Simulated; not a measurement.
# Se2Ni2, HSE06: a self-consistent calculation at fixed positions

Program: an electronic-structure code (development build), plane waves with its own PAW datasets. The cell matches entry 2022343 of the Crystallography Open Database, at 1.029 times its volume per atom.

## Input

Lengths are in Å, energies in eV and positions fractional. Keys for the starting density, mixing and convergence are left out.

```yaml
crystal:
  lattice:
    - [3.69614368, 0.0, 0.0]
    - [-1.84807689, 3.20095833, 0.0]
    - [0.0, 0.0, 5.4083964]
  atoms:
    - { symbol: Se, position: [0.33333, 0.66667, 0.25], spin: 0.0 }
    - { symbol: Se, position: [0.66667, 0.33333, 0.75], spin: 0.0 }
    - { symbol: Ni, position: [0.0, 0.0, 0.0], spin: 2.0 }
    - { symbol: Ni, position: [0.0, 0.0, 0.5], spin: 2.0 }
kpoints:
  mp_grid: { grid: [6, 6, 4], shift: [0, 0, 0] }
magnetization:
  spin_polarized: true
scf:
  occupations: { method: cold, width: 0.0301 }
hamiltonian:
  pseudopotentials: { kind: paw }
  xc: hse06
basis:
  ecutwfc: 420
```

## Result

- Free energy: -22618.9156 eV per cell, -5654.7289 eV per atom (its zero depends on the PAW datasets)
- Energy extrapolated to zero smearing: -22618.9156 eV per cell
- Valence electrons: 68
- k-points at the start of the run: 21
- Spin: collinear
- Total spin moment of the cell: about 0.0 μB

Electrons near each atom are the smooth valence density's integral over a sphere (radii in Å: Se 1.40, Ni 1.38). The spheres may overlap, only waves up to 11 Å⁻¹ are summed, and the values aren't ionic charges. The spin moments are the program's own, from other spheres that don't overlap.

| Atom | Electrons | Spin moment, μB |
|---|---|---|
| Se 1 | 15.20 | 0.00 |
| Se 2 | 15.20 | 0.00 |
| Ni 3 | 17.46 | -1.37 |
| Ni 4 | 17.46 | 1.37 |

Long-wave Fourier components of the smooth valence density, as its integral over the cell times exp(-iG·r), in electrons:

| h k l | d, Å | Re | Im |
|---|---|---|---|
| 0 1 0 | 3.201 | 16.5 | 0.00 |
| 1 0 0 | 3.201 | 16.5 | 0.00 |
| 1 -1 0 | 3.201 | 16.5 | 0.00 |
| 0 1 1 | 2.755 | 17.8 | 0.00 |
| 0 1 -1 | 2.755 | -17.8 | 0.00 |
| 1 0 1 | 2.755 | -17.8 | 0.00 |
| 1 0 -1 | 2.755 | 17.8 | 0.00 |
| 1 -1 1 | 2.755 | 17.8 | 0.00 |
| 1 -1 -1 | 2.755 | -17.8 | 0.00 |
| 0 0 2 | 2.704 | 5.45 | 0.00 |
| 0 1 2 | 2.066 | 29.5 | 0.00 |
| 0 1 -2 | 2.066 | 29.5 | 0.00 |
| 1 0 2 | 2.066 | 29.5 | 0.00 |
| 1 0 -2 | 2.066 | 29.5 | 0.00 |

This state isn't known to be the ground state.
